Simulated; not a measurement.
# Cd2Te6B2, HSE06: a self-consistent calculation at fixed positions

Program: an electronic-structure code (development build), plane waves with its own PAW datasets. The cell is a known structure type with other elements put in, then strained and with its atoms displaced. It was generated, and needn't be a real material.

## Input

Lengths are in Å, energies in eV and positions fractional. Keys for the starting density, mixing and convergence are left out.

```yaml
crystal:
  lattice:
    - [3.209683, 5.638147, 0.077523]
    - [-3.211114, 5.638973, 0.06942]
    - [-3.201988, 1.970472, 6.981961]
  atoms:
    - { symbol: Cd, position: [0.007008, 0.998957, 0.998732] }
    - { symbol: Cd, position: [0.495206, 0.00726, 0.49731] }
    - { symbol: Te, position: [0.965327, 0.779062, 0.757171] }
    - { symbol: Te, position: [0.250614, 0.216094, 0.753882] }
    - { symbol: Te, position: [0.529417, 0.506805, 0.746614] }
    - { symbol: Te, position: [0.033085, 0.208837, 0.249507] }
    - { symbol: Te, position: [0.754883, 0.784655, 0.257938] }
    - { symbol: Te, position: [0.458506, 0.511066, 0.245927] }
    - { symbol: B, position: [0.250784, 0.490323, 0.749386] }
    - { symbol: B, position: [0.752145, 0.491008, 0.254786] }
kpoints:
  mp_grid: { grid: [2, 2, 2], shift: [0, 0, 0] }
magnetization:
  spin_polarized: false
scf:
  occupations: { method: fermi_dirac }
hamiltonian:
  pseudopotentials: { kind: paw }
  xc: hse06
basis:
  ecutwfc: 420
```

## Result

The hybrid ran on the mesh above. Its free energy and density were then corrected to a 4×4×3 mesh, by adding the change that a PBE run showed between the two meshes.

- Free energy: -58726.1682 eV per cell, -5872.6168 eV per atom (its zero depends on the PAW datasets)
- Valence electrons: 142
- k-points at the start of the run: 8
- Spin: not polarised

Electrons near each atom are the smooth valence density's integral over a sphere (radii in Å: Cd 1.40, Te 1.40, B 1.15). The spheres may overlap, only waves up to 11 Å⁻¹ are summed, and the values aren't ionic charges.

| Atom | Electrons |
|---|---|
| Cd 1 | 18.75 |
| Cd 2 | 18.72 |
| Te 3 | 14.44 |
| Te 4 | 14.58 |
| Te 5 | 14.44 |
| Te 6 | 14.49 |
| Te 7 | 14.39 |
| Te 8 | 14.49 |
| B 9 | 4.14 |
| B 10 | 3.94 |

Long-wave Fourier components of the smooth valence density, as its integral over the cell times exp(-iG·r), in electrons:

| h k l | d, Å | Re | Im |
|---|---|---|---|
| 0 0 1 | 6.960 | 0.30 | -0.18 |
| 1 0 0 | 5.410 | 0.43 | -2.14 |
| 1 1 0 | 5.407 | 0.28 | -0.33 |
| 0 1 1 | 5.405 | 0.48 | -0.72 |
| 1 1 1 | 5.015 | 15.2 | -1.51 |
| 0 1 0 | 4.899 | 14.8 | 0.72 |
| 1 0 -1 | 4.890 | 15.2 | -0.94 |
| 1 0 1 | 3.841 | 47.7 | -1.37 |
| 0 1 2 | 3.833 | 45.6 | 0.51 |
| 1 1 -1 | 3.781 | 47.1 | 0.57 |
| 0 0 2 | 3.480 | -37.2 | 2.28 |
| 1 1 2 | 3.398 | -1.29 | -3.03 |
| 0 1 -1 | 3.326 | -0.24 | 1.39 |
| 1 0 -2 | 3.319 | 0.53 | -1.85 |

This state isn't known to be the ground state.
